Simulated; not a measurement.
# Tb2Cu2Sb4, a composed functional: a self-consistent calculation at fixed positions

Program: an electronic-structure code (development build), plane waves with its own PAW datasets. The cell is strained, with displaced atoms. It was generated, and needn't be a real material.

## Input

Lengths are in Å, energies in eV and positions fractional. Keys for the starting density, mixing and convergence are left out.

```yaml
crystal:
  lattice:
    - [4.198552, 0.01831, 0.045143]
    - [0.01831, 4.261654, -0.079087]
    - [0.104873, -0.18373, 9.900559]
  atoms:
    - { symbol: Tb, position: [0.250779, 0.293469, 0.741043] }
    - { symbol: Tb, position: [0.765605, 0.804269, 0.250223] }
    - { symbol: Cu, position: [0.737719, 0.309823, 0.990465] }
    - { symbol: Cu, position: [0.215116, 0.794187, 0.995118] }
    - { symbol: Sb, position: [0.722851, 0.243928, 0.504137] }
    - { symbol: Sb, position: [0.293414, 0.779648, 0.494875] }
    - { symbol: Sb, position: [0.273657, 0.272733, 0.154896] }
    - { symbol: Sb, position: [0.78273, 0.742314, 0.833913] }
kpoints:
  mp_grid: { grid: [4, 4, 2], shift: [0.0, 0.5, 0.0] }
magnetization:
  spin_polarized: false
scf:
  occupations: { method: cold, width: 0.2973 }
  lower_state_search: "off"
hamiltonian:
  pseudopotentials: { kind: paw }
  xc:
    exchange: { pbe: { weight: 1.0, kappa: 1.139, mu: 0.2547 } }
    correlation: { pbe: { weight: 1.0, beta: 0.0898 } }
basis:
  ecutwfc: 420
```

## Result

- Free energy: -59289.7794 eV per cell, -7411.2224 eV per atom (its zero depends on the PAW datasets)
- Energy extrapolated to zero smearing: -59289.5271 eV per cell
- Valence electrons: 136
- k-points at the start of the run: 16
- Spin: not polarised

Electrons near each atom are the smooth valence density's integral over a sphere (radii in Å: Tb 1.40, Cu 1.40, Sb 1.40). The spheres may overlap, only waves up to 11 Å⁻¹ are summed, and the values aren't ionic charges.

| Atom | Electrons |
|---|---|
| Tb 1 | 16.96 |
| Tb 2 | 16.92 |
| Cu 3 | 18.65 |
| Cu 4 | 18.64 |
| Sb 5 | 13.24 |
| Sb 6 | 13.22 |
| Sb 7 | 13.29 |
| Sb 8 | 13.33 |

Long-wave Fourier components of the smooth valence density, as its integral over the cell times exp(-iG·r), in electrons:

| h k l | d, Å | Re | Im |
|---|---|---|---|
| 0 0 1 | 9.894 | 22.7 | 2.09 |
| 0 0 2 | 4.947 | 16.8 | 0.82 |
| 0 1 0 | 4.259 | -0.24 | 0.12 |
| 1 0 0 | 4.198 | -0.61 | 0.40 |
| 0 1 -1 | 3.966 | -14.2 | 8.77 |
| 1 0 1 | 3.895 | 15.7 | 2.02 |
| 0 1 1 | 3.860 | 4.43 | -6.93 |
| 1 0 -1 | 3.835 | -1.38 | -1.71 |
| 0 0 3 | 3.298 | -5.66 | 2.09 |
| 0 1 -2 | 3.289 | 19.5 | -1.61 |
| 1 0 2 | 3.235 | -21.6 | 2.28 |
| 0 1 2 | 3.170 | -17.6 | 0.26 |
| 1 0 -2 | 3.167 | 14.2 | -3.61 |
| 1 1 0 | 3.004 | 6.21 | 4.87 |

This state isn't known to be the ground state.
